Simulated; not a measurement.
# Au2Sn4, PBE with spin-orbit coupling: a self-consistent calculation at fixed positions

Program: an electronic-structure code (development build), plane waves with its own PAW datasets. The cell is a known structure type with other elements put in, then strained and with its atoms displaced. It was generated, and needn't be a real material.

## Input

Lengths are in Å, energies in eV and positions fractional. Keys for the starting density, mixing and convergence are left out.

```yaml
crystal:
  lattice:
    - [0.063084, -0.031792, 5.391474]
    - [3.572696, -3.65222, 2.757178]
    - [3.512002, 3.65461, -2.675473]
  atoms:
    - { symbol: Au, position: [0.135009, 0.046383, 0.982653] }
    - { symbol: Au, position: [0.664438, 0.065632, 0.027904] }
    - { symbol: Sn, position: [0.661257, 0.491559, 0.799976] }
    - { symbol: Sn, position: [0.244579, 0.131337, 0.483204] }
    - { symbol: Sn, position: [0.436794, 0.485099, 0.17899] }
    - { symbol: Sn, position: [0.837565, 0.822061, 0.556104] }
kpoints:
  mp_grid: { grid: [4, 4, 4], shift: [0.5, 0.5, 0.5] }
magnetization:
  noncollinear: true
  spin_orbit: true
scf:
  occupations: { method: fermi_dirac }
hamiltonian:
  pseudopotentials: { kind: paw_fr }
  xc: pbe
basis:
  ecutwfc: 420
```

## Result

- Free energy: -50476.7176 eV per cell, -8412.7863 eV per atom (its zero depends on the PAW datasets)
- Energy extrapolated to zero smearing: -50476.6685 eV per cell
- Valence electrons: 94
- k-points at the start of the run: 32
- Spin: spinor wavefunctions, with every site's spin moment under 0.01 μB

Electrons near each atom are the smooth valence density's integral over a sphere (radii in Å: Au 1.40, Sn 1.40). The spheres may overlap, only waves up to 11 Å⁻¹ are summed, and the values aren't ionic charges.

| Atom | Electrons |
|---|---|
| Au 1 | 18.08 |
| Au 2 | 18.15 |
| Sn 3 | 12.25 |
| Sn 4 | 12.30 |
| Sn 5 | 12.45 |
| Sn 6 | 12.28 |

Long-wave Fourier components of the smooth valence density, as its integral over the cell times exp(-iG·r), in electrons:

| h k l | d, Å | Re | Im |
|---|---|---|---|
| 0 0 1 | 5.077 | 17.9 | 2.19 |
| 0 1 0 | 5.073 | 19.8 | -10.7 |
| 1 1 -1 | 4.355 | 10.0 | 2.38 |
| 1 1 0 | 4.338 | 6.51 | -0.93 |
| 1 0 0 | 4.307 | -7.10 | 4.88 |
| 1 0 -1 | 4.242 | 3.67 | -3.14 |
| 0 1 -1 | 3.637 | 12.4 | -10.3 |
| 0 1 1 | 3.542 | 3.42 | -11.1 |
| 1 2 -1 | 2.799 | 21.3 | 1.01 |
| 1 0 1 | 2.775 | -15.8 | 8.86 |
| 1 1 -2 | 2.775 | -30.4 | 2.60 |
| 1 2 0 | 2.773 | -21.4 | 0.94 |
| 1 1 1 | 2.761 | 25.9 | -2.28 |
| 1 -1 0 | 2.748 | 24.3 | -9.34 |

This state isn't known to be the ground state.
